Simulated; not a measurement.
# CsNiO3, PBE0: a self-consistent calculation at fixed positions

Program: an electronic-structure code (development build), plane waves with its own PAW datasets. The cell is a known structure type with other elements put in, at an estimated volume. It was generated, and needn't be a real material.

## Input

Lengths are in Å, energies in eV and positions fractional. Keys for the starting density, mixing and convergence are left out.

```yaml
crystal:
  lattice:
    - [4.06966598, 0.0, 0.0]
    - [0.0, 4.06966598, 0.0]
    - [0.0, 0.0, 5.0220672]
  atoms:
    - { symbol: Cs, position: [0.0, 0.0, 0.0] }
    - { symbol: Ni, position: [0.5, 0.5, 0.5674], spin: 2.0 }
    - { symbol: O, position: [0.5, 0.5, 0.2102] }
    - { symbol: O, position: [0.5, 0.0, 0.6915] }
    - { symbol: O, position: [0.0, 0.5, 0.6915] }
kpoints:
  mp_grid: { grid: [5, 5, 4], shift: [0, 0, 0] }
magnetization:
  spin_polarized: true
scf:
  occupations: { method: fermi_dirac }
hamiltonian:
  pseudopotentials: { kind: paw }
  xc: pbe0
basis:
  ecutwfc: 420
```

## Result

- Free energy: -13208.1922 eV per cell, -2641.6384 eV per atom (its zero depends on the PAW datasets)
- Energy extrapolated to zero smearing: -13208.1922 eV per cell
- Valence electrons: 45
- k-points at the start of the run: 18
- Spin: collinear
- Total spin moment of the cell: about 5.0 μB

Electrons near each atom are the smooth valence density's integral over a sphere (radii in Å: Cs 1.40, Ni 1.38, O 0.95). The spheres may overlap, only waves up to 11 Å⁻¹ are summed, and the values aren't ionic charges. The spin moments are the program's own, from other spheres that don't overlap.

| Atom | Electrons | Spin moment, μB |
|---|---|---|
| Cs 1 | 6.76 | 0.13 |
| Ni 2 | 17.63 | 1.76 |
| O 3 | 5.48 | 0.78 |
| O 4 | 5.45 | 0.93 |
| O 5 | 5.45 | 0.93 |

Long-wave Fourier components of the smooth valence density, as its integral over the cell times exp(-iG·r), in electrons:

| h k l | d, Å | Re | Im |
|---|---|---|---|
| 0 0 1 | 5.022 | -11.1 | 11.3 |
| 0 1 0 | 4.070 | -15.4 | 0.00 |
| 1 0 0 | 4.070 | -15.4 | 0.00 |
| 0 1 1 | 3.162 | 14.7 | -1.22 |
| 0 1 -1 | 3.162 | 14.7 | 1.22 |
| 1 0 1 | 3.162 | 14.7 | -1.22 |
| 1 0 -1 | 3.162 | 14.7 | 1.22 |
| 1 1 0 | 2.878 | 11.6 | 0.00 |
| 1 -1 0 | 2.878 | 11.4 | 0.00 |
| 0 0 2 | 2.511 | 1.11 | -16.0 |
| 1 1 1 | 2.497 | -5.54 | -6.02 |
| 1 1 -1 | 2.497 | -5.54 | 6.02 |
| 1 -1 1 | 2.497 | -5.62 | -5.79 |
| 1 -1 -1 | 2.497 | -5.62 | 5.79 |

This state isn't known to be the ground state.
